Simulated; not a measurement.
# W2BiCuO8, PBE: a self-consistent calculation at fixed positions

Program: an electronic-structure code (development build), plane waves with its own PAW datasets. The cell is strained, with displaced atoms. It was generated, and needn't be a real material.

## Input

Lengths are in Å, energies in eV and positions fractional. Keys for the starting density, mixing and convergence are left out.

```yaml
crystal:
  lattice:
    - [6.190495, 0.070645, 0.033903]
    - [-2.082495, 5.864946, -0.085157]
    - [-0.164644, -2.225855, 4.664415]
  atoms:
    - { symbol: W, position: [0.040579, 0.623155, 0.400687] }
    - { symbol: W, position: [0.376394, 0.574272, 0.898043] }
    - { symbol: Bi, position: [0.71217, 0.102246, 0.644558] }
    - { symbol: Cu, position: [0.209619, 0.094645, 0.137017] }
    - { symbol: O, position: [0.165894, 0.794934, 0.187689] }
    - { symbol: O, position: [0.93792, 0.849833, 0.613962] }
    - { symbol: O, position: [0.798417, 0.36635, 0.111967] }
    - { symbol: O, position: [0.203499, 0.389357, 0.097614] }
    - { symbol: O, position: [0.494713, 0.358613, 0.645777] }
    - { symbol: O, position: [0.660185, 0.814603, 0.097935] }
    - { symbol: O, position: [0.045623, 0.411615, 0.61739] }
    - { symbol: O, position: [0.371172, 0.792512, 0.681232] }
kpoints:
  mp_grid: { grid: [3, 4, 4], shift: [0.0, 0.5, 0.5] }
magnetization:
  spin_polarized: false
scf:
  occupations: { method: fermi_dirac }
  lower_state_search: "off"
hamiltonian:
  pseudopotentials: { kind: paw }
  xc: pbe
basis:
  ecutwfc: 420
```

## Result

- Free energy: -44331.1018 eV per cell, -3694.2585 eV per atom (its zero depends on the PAW datasets)
- Energy extrapolated to zero smearing: -44331.1005 eV per cell
- Valence electrons: 110
- k-points at the start of the run: 24
- Spin: not polarised

Electrons near each atom are the smooth valence density's integral over a sphere (radii in Å: W 1.40, Bi 1.40, Cu 1.40, O 0.95). The spheres may overlap, only waves up to 11 Å⁻¹ are summed, and the values aren't ionic charges.

| Atom | Electrons |
|---|---|
| W 1 | 13.59 |
| W 2 | 13.13 |
| Bi 3 | 12.50 |
| Cu 4 | 18.49 |
| O 5 | 5.77 |
| O 6 | 5.81 |
| O 7 | 5.73 |
| O 8 | 5.75 |
| O 9 | 5.70 |
| O 10 | 5.67 |
| O 11 | 5.70 |
| O 12 | 5.67 |

Long-wave Fourier components of the smooth valence density, as the integral over the cell of the density times exp(-iG·r), in electrons:

| h k l | d, Å | Re | Im |
|---|---|---|---|
| 1 0 0 | 5.751 | 8.59 | -19.6 |
| 0 1 0 | 5.284 | -1.55 | 1.15 |
| 1 -1 0 | 4.893 | -5.24 | 3.54 |
| 0 1 -1 | 4.648 | 0.90 | 0.31 |
| 0 0 1 | 4.637 | 5.54 | -2.41 |
| 1 0 -1 | 3.999 | 5.09 | 1.05 |
| 1 -1 1 | 3.880 | -0.92 | -1.75 |
| 1 1 -1 | 3.398 | 16.9 | -37.2 |
| 1 1 0 | 3.327 | 1.90 | 4.67 |
| 1 0 1 | 3.316 | -22.0 | -30.3 |
| 2 -1 0 | 3.040 | -14.1 | -24.3 |
| 1 -1 -1 | 3.014 | 33.1 | 8.89 |
| 1 -2 1 | 2.967 | 17.6 | -27.9 |
| 0 2 -1 | 2.915 | 10.1 | -3.65 |

This state isn't known to be the ground state.
